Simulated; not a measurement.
# As2Al2N9Cs2, a composed functional: a self-consistent calculation at fixed positions

Program: an electronic-structure code (development build), plane waves with its own PAW datasets. The cell is a known structure type with other elements put in, then strained and with its atoms displaced. It was generated, and needn't be a real material.

## Input

Lengths are in Å, energies in eV and positions fractional. Keys for the starting density, mixing and convergence are left out.

```yaml
crystal:
  lattice:
    - [7.144695, 0.004988, 0.069401]
    - [-0.728125, 8.08599, -0.015657]
    - [-1.514372, -1.62846, 4.533878]
  atoms:
    - { symbol: As, position: [0.849149, 0.271502, 0.118476] }
    - { symbol: As, position: [0.153201, 0.710289, 0.874216] }
    - { symbol: Al, position: [0.717104, 0.461119, 0.674815] }
    - { symbol: Al, position: [0.286792, 0.534439, 0.348085] }
    - { symbol: "N", position: [0.789338, 0.282925, 0.44511] }
    - { symbol: "N", position: [0.202535, 0.728219, 0.579163] }
    - { symbol: "N", position: [0.771245, 0.103239, 0.876837] }
    - { symbol: "N", position: [0.229644, 0.889003, 0.121263] }
    - { symbol: "N", position: [0.759493, 0.431056, 0.042497] }
    - { symbol: "N", position: [0.234732, 0.559587, 0.947044] }
    - { symbol: "N", position: [0.915141, 0.673775, 0.787075] }
    - { symbol: "N", position: [0.094495, 0.32235, 0.193939] }
    - { symbol: "N", position: [0.49893, 0.497658, 0.510701] }
    - { symbol: Cs, position: [0.681517, 0.86511, 0.270395] }
    - { symbol: Cs, position: [0.29609, 0.147398, 0.703226] }
kpoints:
  mp_grid: { grid: [3, 3, 4], shift: [0.0, 0.5, 0.5] }
magnetization:
  spin_polarized: false
scf:
  occupations: { method: fermi_dirac, width: 0.0428 }
  lower_state_search: "off"
hamiltonian:
  pseudopotentials: { kind: paw }
  xc: { exchange: { rpw86: 0.19, pbe: 0.81 }, correlation: vwn5 }
basis:
  ecutwfc: 420
```

## Result

- Free energy: -25897.4457 eV per cell, -1726.4964 eV per atom (its zero depends on the PAW datasets)
- Energy extrapolated to zero smearing: -25897.3877 eV per cell
- Valence electrons: 99
- k-points at the start of the run: 18
- Spin: not polarised

Electrons near each atom are the smooth valence density's integral over a sphere (radii in Å: As 1.40, Al 1.40, N 1.02, Cs 1.40). The spheres may overlap, only waves up to 11 Å⁻¹ are summed, and the values aren't ionic charges.

| Atom | Electrons |
|---|---|
| As 1 | 17.71 |
| As 2 | 18.38 |
| Al 3 | 4.09 |
| Al 4 | 3.81 |
| N 5 | 4.88 |
| N 6 | 4.98 |
| N 7 | 5.33 |
| N 8 | 5.08 |
| N 9 | 5.13 |
| N 10 | 5.35 |
| N 11 | 5.05 |
| N 12 | 4.99 |
| N 13 | 5.06 |
| Cs 14 | 6.72 |
| Cs 15 | 6.72 |

Long-wave Fourier components of the smooth valence density, as its integral over the cell times exp(-iG·r), in electrons:

| h k l | d, Å | Re | Im |
|---|---|---|---|
| 0 1 0 | 7.611 | -12.4 | -0.89 |
| 1 0 0 | 6.708 | 17.4 | -0.64 |
| 1 -1 0 | 5.593 | -29.6 | 1.77 |
| 0 1 -1 | 4.657 | 14.4 | 1.98 |
| 1 1 0 | 4.613 | 21.5 | 0.98 |
| 0 0 1 | 4.547 | 18.4 | 1.74 |
| 1 0 -1 | 4.532 | 0.25 | -0.49 |
| 1 1 -1 | 4.305 | 25.8 | -0.20 |
| 0 2 0 | 3.805 | -21.4 | -1.23 |
| 1 -2 0 | 3.621 | -8.72 | 2.48 |
| 1 -1 -1 | 3.581 | -33.5 | 3.06 |
| 0 2 -1 | 3.572 | -33.7 | -0.90 |
| 1 -1 1 | 3.477 | -3.02 | 1.73 |
| 0 1 1 | 3.427 | -17.0 | -2.03 |

This state isn't known to be the ground state.
